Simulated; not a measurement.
# IrCl5, B3LYP: a self-consistent calculation at fixed positions

Program: an electronic-structure code (development build), plane waves with its own PAW datasets. The system is an isolated atom, molecule or cluster in a periodic box.

## Input

Lengths are in Å, energies in eV and positions fractional. Keys for the starting density, mixing and convergence are left out.

```yaml
crystal:
  lattice:
    - [11.464091, 0.0, 0.0]
    - [0.0, 11.558724, 0.0]
    - [0.0, 0.0, 10.878785]
  atoms:
    - { symbol: Ir, position: [0.473421809, 0.501131488, 0.521488093], spin: 1 }
    - { symbol: Cl, position: [0.668977311, 0.481753045, 0.561934641] }
    - { symbol: Cl, position: [0.331022689, 0.410639438, 0.651167453] }
    - { symbol: Cl, position: [0.407231582, 0.606364616, 0.348832547] }
    - { symbol: Cl, position: [0.478013602, 0.328312567, 0.39945862] }
    - { symbol: Cl, position: [0.464018489, 0.671687433, 0.642242214] }
kpoints:
  mp_grid: { grid: [1, 1, 1], shift: [0, 0, 0] }
magnetization:
  spin_polarized: true
scf:
  occupations: { method: fermi_dirac }
hamiltonian:
  pseudopotentials: { kind: paw }
  xc: b3lyp
basis:
  ecutwfc: 420
```

## Result

- Free energy: -17373.6980 eV per cell, -2895.6163 eV per atom (its zero depends on the PAW datasets)
- Energy extrapolated to zero smearing: -17373.6975 eV per cell
- Valence electrons: 52
- k-points at the start of the run: 1
- Spin: collinear
- Total spin moment of the cell: about 0.0 μB

Electrons near each atom are the smooth valence density's integral over a sphere (radii in Å: Ir 1.40, Cl 1.28). The spheres may overlap, only waves up to 11 Å⁻¹ are summed, and the values aren't ionic charges. The spin moments are the program's own, from other spheres that don't overlap.

| Atom | Electrons | Spin moment, μB |
|---|---|---|
| Ir 1 | 15.63 | 0.01 |
| Cl 2 | 6.11 | -0.01 |
| Cl 3 | 6.05 | -0.01 |
| Cl 4 | 6.07 | -0.01 |
| Cl 5 | 6.12 | -0.14 |
| Cl 6 | 6.13 | 0.15 |

Long-wave Fourier components of the smooth valence density, as its integral over the cell times exp(-iG·r), in electrons:

| h k l | d, Å | Re | Im |
|---|---|---|---|
| 0 1 0 | 11.559 | -39.9 | -0.08 |
| 1 0 0 | 11.464 | -41.2 | -8.79 |
| 0 0 1 | 10.879 | -39.3 | 5.91 |
| 1 1 0 | 8.140 | 31.3 | 4.34 |
| 1 -1 0 | 8.140 | 30.7 | 6.88 |
| 0 1 1 | 7.922 | 29.6 | -4.04 |
| 0 1 -1 | 7.922 | 32.9 | 6.56 |
| 1 0 1 | 7.891 | 32.2 | 1.75 |
| 1 0 -1 | 7.891 | 31.2 | 6.85 |
| 1 1 1 | 6.517 | -21.9 | -2.69 |
| 1 1 -1 | 6.517 | -28.3 | -2.84 |
| 1 -1 1 | 6.517 | -28.0 | 2.56 |
| 1 -1 -1 | 6.517 | -21.0 | -6.79 |
| 0 2 0 | 5.779 | 17.1 | 0.69 |

This state isn't known to be the ground state.
